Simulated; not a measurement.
# Tb3InN, a composed functional: a self-consistent calculation at fixed positions

Program: an electronic-structure code (development build), plane waves with its own PAW datasets. The cell is a known structure type with other elements put in, then strained and with its atoms displaced. It was generated, and needn't be a real material.

## Input

Lengths are in Å, energies in eV and positions fractional. Keys for the starting density, mixing and convergence are left out.

```yaml
crystal:
  lattice:
    - [5.082339, -0.048426, 0.079894]
    - [-0.048426, 4.966338, -0.040849]
    - [0.079894, -0.040849, 5.003517]
  atoms:
    - { symbol: Tb, position: [0.492858, 0.520995, 0.009547] }
    - { symbol: Tb, position: [0.997369, 0.500306, 0.5093] }
    - { symbol: Tb, position: [0.497673, 0.007211, 0.516163] }
    - { symbol: In, position: [0.012169, 0.012043, 0.988055] }
    - { symbol: "N", position: [0.504569, 0.499059, 0.504722] }
kpoints:
  mp_grid: { grid: [4, 4, 4], shift: [0.5, 0.0, 0.0] }
magnetization:
  spin_polarized: false
scf:
  occupations: { method: fermi_dirac, width: 0.082 }
  lower_state_search: "off"
hamiltonian:
  pseudopotentials: { kind: paw }
  xc: { exchange: { pbe: 0.58, b88: 0.42 }, correlation: pbe }
basis:
  ecutwfc: 420
```

## Result

- Free energy: -35848.3826 eV per cell, -7169.6765 eV per atom (its zero depends on the PAW datasets)
- Energy extrapolated to zero smearing: -35847.4602 eV per cell
- Valence electrons: 75
- k-points at the start of the run: 32
- Spin: not polarised

Electrons near each atom are the smooth valence density's integral over a sphere (radii in Å: Tb 1.40, In 1.40, N 1.02). The spheres may overlap, only waves up to 11 Å⁻¹ are summed, and the values aren't ionic charges.

| Atom | Electrons |
|---|---|
| Tb 1 | 16.86 |
| Tb 2 | 16.85 |
| Tb 3 | 16.87 |
| In 4 | 11.47 |
| N 5 | 4.74 |

Long-wave Fourier components of the smooth valence density, as its integral over the cell times exp(-iG·r), in electrons:

| h k l | d, Å | Re | Im |
|---|---|---|---|
| 1 0 0 | 5.080 | -9.43 | -1.35 |
| 0 0 1 | 5.001 | -9.32 | 2.47 |
| 0 1 0 | 4.965 | -9.27 | 0.53 |
| 1 0 1 | 3.621 | -0.45 | -0.64 |
| 1 -1 0 | 3.585 | -0.60 | 1.12 |
| 0 1 -1 | 3.552 | -0.49 | -0.23 |
| 1 1 0 | 3.518 | -0.58 | -2.31 |
| 1 0 -1 | 3.509 | -0.52 | -2.13 |
| 0 1 1 | 3.496 | -0.09 | 3.48 |
| 1 -1 1 | 2.961 | 38.4 | 1.18 |
| 1 1 1 | 2.892 | 37.6 | -4.03 |
| 1 -1 -1 | 2.868 | 37.1 | 4.78 |
| 1 1 -1 | 2.863 | 37.3 | -0.33 |
| 2 0 0 | 2.540 | 39.6 | 0.40 |

This state isn't known to be the ground state.
